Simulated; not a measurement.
# Ir4Lu4Bi4, a composed functional: a self-consistent calculation at fixed positions

Program: an electronic-structure code (development build), plane waves with its own PAW datasets. The cell is a known structure type with other elements put in, at an estimated volume. It was generated, and needn't be a real material.

## Input

Lengths are in Å, energies in eV and positions fractional. Keys for the starting density, mixing and convergence are left out.

```yaml
crystal:
  lattice:
    - [7.144195, 0.0, 0.0]
    - [0.0, 4.492791, 0.0]
    - [0.0, 0.0, 8.067027]
  atoms:
    - { symbol: Ir, position: [0.338, 0.25, 0.43821] }
    - { symbol: Ir, position: [0.162, 0.75, 0.93821] }
    - { symbol: Ir, position: [0.838, 0.25, 0.06179] }
    - { symbol: Ir, position: [0.662, 0.75, 0.56179] }
    - { symbol: Lu, position: [0.9902, 0.25, 0.6899] }
    - { symbol: Lu, position: [0.5098, 0.75, 0.1899] }
    - { symbol: Lu, position: [0.4902, 0.25, 0.8101] }
    - { symbol: Lu, position: [0.0098, 0.75, 0.3101] }
    - { symbol: Bi, position: [0.2118, 0.25, 0.1152] }
    - { symbol: Bi, position: [0.2882, 0.75, 0.6152] }
    - { symbol: Bi, position: [0.7118, 0.25, 0.3848] }
    - { symbol: Bi, position: [0.7882, 0.75, 0.8848] }
kpoints:
  mp_grid: { grid: [3, 4, 3], shift: [0.0, 0.5, 0.0] }
magnetization:
  spin_polarized: false
scf:
  occupations: { method: fermi_dirac, width: 0.0339 }
  lower_state_search: "off"
hamiltonian:
  pseudopotentials: { kind: paw }
  xc: { exchange: { b88: 0.19, pbe: 0.81 }, correlation: pbe }
basis:
  ecutwfc: 420
```

## Result

- Free energy: -156351.4302 eV per cell, -13029.2858 eV per atom (its zero depends on the PAW datasets)
- Energy extrapolated to zero smearing: -156351.4126 eV per cell
- Valence electrons: 228
- k-points at the start of the run: 8
- Spin: not polarised

Electrons near each atom are the smooth valence density's integral over a sphere (radii in Å: Ir 1.40, Lu 1.40, Bi 1.40). The spheres may overlap, only waves up to 11 Å⁻¹ are summed, and the values aren't ionic charges.

| Atom | Electrons |
|---|---|
| Ir 1 | 16.03 |
| Ir 2 | 16.03 |
| Ir 3 | 16.03 |
| Ir 4 | 16.03 |
| Lu 5 | 22.85 |
| Lu 6 | 22.85 |
| Lu 7 | 22.85 |
| Lu 8 | 22.85 |
| Bi 9 | 13.18 |
| Bi 10 | 13.18 |
| Bi 11 | 13.18 |
| Bi 12 | 13.18 |

Long-wave Fourier components of the smooth valence density, as its integral over the cell times exp(-iG·r), in electrons:

| h k l | d, Å | Re | Im |
|---|---|---|---|
| 1 0 1 | 5.348 | 4.33 | 0.00 |
| 1 0 -1 | 5.348 | 4.33 | 0.00 |
| 0 0 2 | 4.034 | -16.7 | 0.00 |
| 0 1 1 | 3.925 | 27.4 | 0.00 |
| 0 1 -1 | 3.925 | -27.4 | 0.00 |
| 2 0 0 | 3.572 | 20.6 | 0.00 |
| 1 0 2 | 3.512 | -4.87 | 0.00 |
| 1 0 -2 | 3.512 | 4.87 | 0.00 |
| 1 1 1 | 3.440 | 7.69 | 0.00 |
| 1 1 -1 | 3.440 | 7.69 | 0.00 |
| 1 -1 1 | 3.440 | -7.69 | 0.00 |
| 1 -1 -1 | 3.440 | -7.69 | 0.00 |
| 2 0 1 | 3.266 | -4.11 | 0.00 |
| 2 0 -1 | 3.266 | 4.11 | 0.00 |

This state isn't known to be the ground state.
